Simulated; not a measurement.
# Sr2Se2Cu2F2, PBE with spin-orbit coupling: a self-consistent calculation at fixed positions

Program: an electronic-structure code (development build), plane waves with its own PAW datasets. The cell is a known structure type with other elements put in, at an estimated volume. It was generated, and needn't be a real material.

## Input

Lengths are in Å, energies in eV and positions fractional. Keys for the starting density, mixing and convergence are left out.

```yaml
crystal:
  lattice:
    - [4.04248, 0.0, 0.0]
    - [0.0, 4.04248, 0.0]
    - [0.0, 0.0, 8.84829]
  atoms:
    - { symbol: Sr, position: [0.25, 0.25, 0.1677] }
    - { symbol: Sr, position: [0.75, 0.75, 0.8323] }
    - { symbol: Se, position: [0.25, 0.25, 0.6648] }
    - { symbol: Se, position: [0.75, 0.75, 0.3352] }
    - { symbol: Cu, position: [0.25, 0.75, 0.0], spin: 1, spin_axis: [0.0, 0.0, 1.0] }
    - { symbol: Cu, position: [0.75, 0.25, 0.0], spin: 1, spin_axis: [0.0, 0.0, 1.0] }
    - { symbol: F, position: [0.25, 0.75, 0.5] }
    - { symbol: F, position: [0.75, 0.25, 0.5] }
kpoints:
  mp_grid: { grid: [5, 5, 2], shift: [0.0, 0.0, 0.0] }
magnetization:
  noncollinear: true
  spin_orbit: true
scf:
  occupations: { method: cold, width: 0.0388 }
hamiltonian:
  pseudopotentials: { kind: paw_fr }
  xc: pbe
basis:
  ecutwfc: 420
```

## Result

- Free energy: -32888.9960 eV per cell, -4111.1245 eV per atom (its zero depends on the PAW datasets)
- Energy extrapolated to zero smearing: -32888.9966 eV per cell
- Valence electrons: 104
- k-points at the start of the run: 12
- Spin: spinor wavefunctions
- Total spin moment of the cell: about (0.0, 0.0, 2.0) μB

Electrons near each atom are the smooth valence density's integral over a sphere (radii in Å: Sr 1.40, Se 1.40, Cu 1.40, F 0.96). The spheres may overlap, only waves up to 11 Å⁻¹ are summed, and the values aren't ionic charges. The spin moments are the program's own, under a smooth weight round each atom that overlaps its neighbours', so an atom can show some of a neighbour's spin and they needn't add up to the total.

| Atom | Electrons | Spin moment (x, y, z), μB |
|---|---|---|
| Sr 1 | 8.44 | 0.00, 0.00, 0.04 |
| Sr 2 | 8.44 | 0.00, 0.00, 0.04 |
| Se 3 | 14.64 | 0.00, 0.00, 0.38 |
| Se 4 | 14.64 | 0.00, 0.00, 0.38 |
| Cu 5 | 18.66 | 0.00, 0.00, 0.06 |
| Cu 6 | 18.66 | 0.00, 0.00, 0.06 |
| F 7 | 6.58 | 0.00, 0.00, 0.23 |
| F 8 | 6.58 | 0.00, 0.00, 0.23 |

Long-wave Fourier components of the smooth valence density, as its integral over the cell times exp(-iG·r), in electrons:

| h k l | d, Å | Re | Im |
|---|---|---|---|
| 0 0 1 | 8.848 | 16.4 | 0.00 |
| 0 0 2 | 4.424 | 26.4 | 0.00 |
| 0 1 1 | 3.677 | 11.0 | 0.00 |
| 0 1 -1 | 3.677 | -11.0 | 0.00 |
| 1 0 1 | 3.677 | 11.0 | 0.00 |
| 1 0 -1 | 3.677 | -11.0 | 0.00 |
| 0 1 2 | 2.984 | -26.8 | 0.00 |
| 0 1 -2 | 2.984 | 26.8 | 0.00 |
| 1 0 2 | 2.984 | -26.8 | 0.00 |
| 1 0 -2 | 2.984 | 26.8 | 0.00 |
| 0 0 3 | 2.949 | 30.4 | 0.00 |
| 1 1 0 | 2.858 | 9.53 | 0.00 |
| 1 -1 0 | 2.858 | -9.53 | 0.00 |
| 1 1 1 | 2.720 | 23.6 | 0.00 |

This state isn't known to be the ground state.
